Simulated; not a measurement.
# K2S2F2, PBE: a self-consistent calculation at fixed positions

Program: an electronic-structure code (development build), plane waves with its own PAW datasets. The cell is a known structure type with other elements put in, then strained and with its atoms displaced. It was generated, and needn't be a real material.

## Input

Lengths are in Å, energies in eV and positions fractional. Keys for the starting density, mixing and convergence are left out.

```yaml
crystal:
  lattice:
    - [2.941489, 2.972877, -0.059023]
    - [2.910241, -2.942194, -0.044475]
    - [1.814539, 0.025683, -7.198712]
  atoms:
    - { symbol: K, position: [0.320594, 0.228152, 0.806211] }
    - { symbol: K, position: [0.679283, 0.67931, 0.212403] }
    - { symbol: S, position: [0.871892, 0.88624, 0.630389] }
    - { symbol: S, position: [0.167775, 0.115366, 0.404142] }
    - { symbol: F, position: [0.215333, 0.652527, 0.021769] }
    - { symbol: F, position: [0.736662, 0.218552, 0.995028] }
kpoints:
  mp_grid: { grid: [5, 5, 3], shift: [0.5, 0.5, 0.5] }
magnetization:
  spin_polarized: false
scf:
  occupations: { method: fermi_dirac }
  lower_state_search: "off"
hamiltonian:
  pseudopotentials: { kind: paw }
  xc: pbe
basis:
  ecutwfc: 420
```

## Result

- Free energy: -6498.5766 eV per cell, -1083.0961 eV per atom (its zero depends on the PAW datasets)
- Energy extrapolated to zero smearing: -6498.4470 eV per cell
- Valence electrons: 44
- k-points at the start of the run: 38
- Spin: not polarised

Electrons near each atom are the smooth valence density's integral over a sphere (radii in Å: K 1.40, S 1.32, F 0.96). The spheres may overlap, only waves up to 11 Å⁻¹ are summed, and the values aren't ionic charges.

| Atom | Electrons |
|---|---|
| K 1 | 7.93 |
| K 2 | 7.91 |
| S 3 | 5.32 |
| S 4 | 5.32 |
| F 5 | 6.63 |
| F 6 | 6.63 |

Long-wave Fourier components of the smooth valence density, as its integral over the cell times exp(-iG·r), in electrons:

| h k l | d, Å | Re | Im |
|---|---|---|---|
| 0 0 1 | 7.165 | 10.6 | -0.15 |
| 1 0 0 | 4.104 | -0.12 | -0.46 |
| 0 1 0 | 4.067 | 1.43 | -1.63 |
| 1 0 1 | 3.901 | 2.11 | 1.07 |
| 0 1 1 | 3.857 | 2.33 | 2.84 |
| 0 0 2 | 3.583 | 3.22 | -0.34 |
| 1 0 -1 | 3.297 | -8.74 | -0.29 |
| 0 1 -1 | 3.285 | -14.2 | -5.30 |
| 1 0 2 | 3.001 | 11.7 | -2.57 |
| 0 1 2 | 2.975 | 10.0 | 0.18 |
| 1 -1 0 | 2.957 | 3.40 | -0.58 |
| 1 1 1 | 2.899 | -0.81 | 4.05 |
| 1 1 0 | 2.824 | 0.84 | 3.20 |
| 1 -1 1 | 2.738 | -8.58 | 2.19 |

This state isn't known to be the ground state.
